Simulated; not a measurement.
# Ca4Si6Tl2, r2SCAN: a self-consistent calculation at fixed positions

Program: an electronic-structure code (development build), plane waves with its own PAW datasets. The cell is a known structure type with other elements put in, at an estimated volume. It was generated, and needn't be a real material.

## Input

Lengths are in Å, energies in eV and positions fractional. Keys for the starting density, mixing and convergence are left out.

```yaml
crystal:
  lattice:
    - [-4.247749, 7.351696, 0.0]
    - [4.247749, 0.0, 4.416841]
    - [4.247749, 7.351696, 0.0]
  atoms:
    - { symbol: Ca, position: [0.24885, 0.4977, 0.75115] }
    - { symbol: Ca, position: [0.75115, 0.5023, 0.24885] }
    - { symbol: Ca, position: [0.25, 0.5, 0.25] }
    - { symbol: Ca, position: [0.75, 0.5, 0.75] }
    - { symbol: Si, position: [0.83667, 0.0, 0.32473] }
    - { symbol: Si, position: [0.16333, 0.0, 0.67527] }
    - { symbol: Si, position: [0.67527, 0.0, 0.16333] }
    - { symbol: Si, position: [0.32473, 0.0, 0.83667] }
    - { symbol: Si, position: [0.1618, 0.0, 0.1618] }
    - { symbol: Si, position: [0.8382, 0.0, 0.8382] }
    - { symbol: Tl, position: [0.66668, 0.0, 0.66668] }
    - { symbol: Tl, position: [0.33332, 0.0, 0.33332] }
kpoints:
  mp_grid: { grid: [3, 4, 3], shift: [0.5, 0.5, 0.5] }
magnetization:
  spin_polarized: false
scf:
  occupations: { method: fermi_dirac }
  lower_state_search: "off"
hamiltonian:
  pseudopotentials: { kind: paw }
  xc: r2scan
basis:
  ecutwfc: 500
```

## Result

- Free energy: -34040.8638 eV per cell, -2836.7387 eV per atom (its zero depends on the PAW datasets)
- Energy extrapolated to zero smearing: -34040.7690 eV per cell
- Valence electrons: 90
- k-points at the start of the run: 12
- Spin: not polarised

Electrons near each atom are the smooth valence density's integral over a sphere (radii in Å: Ca 1.40, Si 1.40, Tl 1.40). The spheres may overlap, only waves up to 11 Å⁻¹ are summed, and the values aren't ionic charges.

| Atom | Electrons |
|---|---|
| Ca 1 | 8.41 |
| Ca 2 | 8.41 |
| Ca 3 | 8.40 |
| Ca 4 | 8.40 |
| Si 5 | 3.42 |
| Si 6 | 3.42 |
| Si 7 | 3.42 |
| Si 8 | 3.42 |
| Si 9 | 3.40 |
| Si 10 | 3.40 |
| Tl 11 | 11.64 |
| Tl 12 | 11.64 |

Long-wave Fourier components of the smooth valence density, as its integral over the cell times exp(-iG·r), in electrons:

| h k l | d, Å | Re | Im |
|---|---|---|---|
| 1 0 1 | 7.352 | -7.53 | 0.00 |
| 0 0 1 | 5.653 | -7.17 | 0.00 |
| 0 1 1 | 5.653 | -7.17 | 0.00 |
| 1 0 0 | 5.653 | -7.17 | 0.00 |
| 1 -1 0 | 5.653 | -7.17 | 0.00 |
| 0 1 0 | 4.417 | 3.16 | 0.00 |
| 1 -1 -1 | 4.248 | 14.3 | 0.00 |
| 1 0 2 | 3.826 | 13.7 | 0.00 |
| 1 1 2 | 3.826 | 13.7 | 0.00 |
| 2 -1 1 | 3.826 | 13.7 | 0.00 |
| 2 0 1 | 3.826 | 13.7 | 0.00 |
| 1 1 1 | 3.786 | -6.35 | 0.00 |
| 1 -1 1 | 3.786 | -6.35 | 0.00 |
| 0 1 2 | 3.678 | 12.2 | 0.00 |

This state isn't known to be the ground state.
